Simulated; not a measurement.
# Cd3Rh3As3, r2SCAN: a self-consistent calculation at fixed positions

Program: an electronic-structure code (development build), plane waves with its own PAW datasets. The cell is a known structure type with other elements put in, at an estimated volume. It was generated, and needn't be a real material.

## Input

Lengths are in Å, energies in eV and positions fractional. Keys for the starting density, mixing and convergence are left out.

```yaml
crystal:
  lattice:
    - [6.967385, 0.0, 0.0]
    - [-3.483692, 6.033936, 0.0]
    - [0.0, 0.0, 3.992111]
  atoms:
    - { symbol: Cd, position: [0.58, 0.0, 0.5] }
    - { symbol: Cd, position: [0.42, 0.42, 0.5] }
    - { symbol: Cd, position: [0.0, 0.58, 0.5] }
    - { symbol: Rh, position: [0.255, 0.0, 0.0] }
    - { symbol: Rh, position: [0.745, 0.745, 0.0] }
    - { symbol: Rh, position: [0.0, 0.255, 0.0] }
    - { symbol: As, position: [0.0, 0.0, 0.5] }
    - { symbol: As, position: [0.3333, 0.6667, 0.0] }
    - { symbol: As, position: [0.6667, 0.3333, 0.0] }
kpoints:
  mp_grid: { grid: [3, 3, 5], shift: [0.0, 0.0, 0.0] }
magnetization:
  spin_polarized: false
scf:
  occupations: { method: gaussian, width: 0.019 }
  lower_state_search: "off"
hamiltonian:
  pseudopotentials: { kind: paw }
  xc: r2scan
basis:
  ecutwfc: 500
```

## Result

- Free energy: -58644.8988 eV per cell, -6516.0999 eV per atom (its zero depends on the PAW datasets)
- Energy extrapolated to zero smearing: -58644.8976 eV per cell
- Valence electrons: 156
- k-points at the start of the run: 12
- Spin: not polarised

Electrons near each atom are the smooth valence density's integral over a sphere (radii in Å: Cd 1.40, Rh 1.40, As 1.40). The spheres may overlap, only waves up to 11 Å⁻¹ are summed, and the values aren't ionic charges.

| Atom | Electrons |
|---|---|
| Cd 1 | 18.65 |
| Cd 2 | 18.65 |
| Cd 3 | 18.65 |
| Rh 4 | 16.16 |
| Rh 5 | 16.16 |
| Rh 6 | 16.16 |
| As 7 | 14.09 |
| As 8 | 14.13 |
| As 9 | 14.13 |

Long-wave Fourier components of the smooth valence density, as its integral over the cell times exp(-iG·r), in electrons:

| h k l | d, Å | Re | Im |
|---|---|---|---|
| 0 1 0 | 6.034 | 0.64 | 0.00 |
| 1 0 0 | 6.034 | 0.64 | 0.00 |
| 1 -1 0 | 6.034 | 0.63 | 0.00 |
| 0 0 1 | 3.992 | 3.72 | 0.00 |
| 1 1 0 | 3.484 | 2.26 | 1.78 |
| 1 -2 0 | 3.484 | 2.26 | 1.78 |
| 2 -1 0 | 3.484 | 2.26 | -1.78 |
| 0 1 1 | 3.329 | 0.31 | 0.00 |
| 0 1 -1 | 3.329 | 0.31 | 0.00 |
| 1 0 1 | 3.329 | 0.31 | 0.00 |
| 1 0 -1 | 3.329 | 0.31 | 0.00 |
| 1 -1 1 | 3.329 | 0.30 | 0.00 |
| 1 -1 -1 | 3.329 | 0.30 | 0.00 |
| 0 2 0 | 3.017 | 17.1 | 0.00 |

This state isn't known to be the ground state.
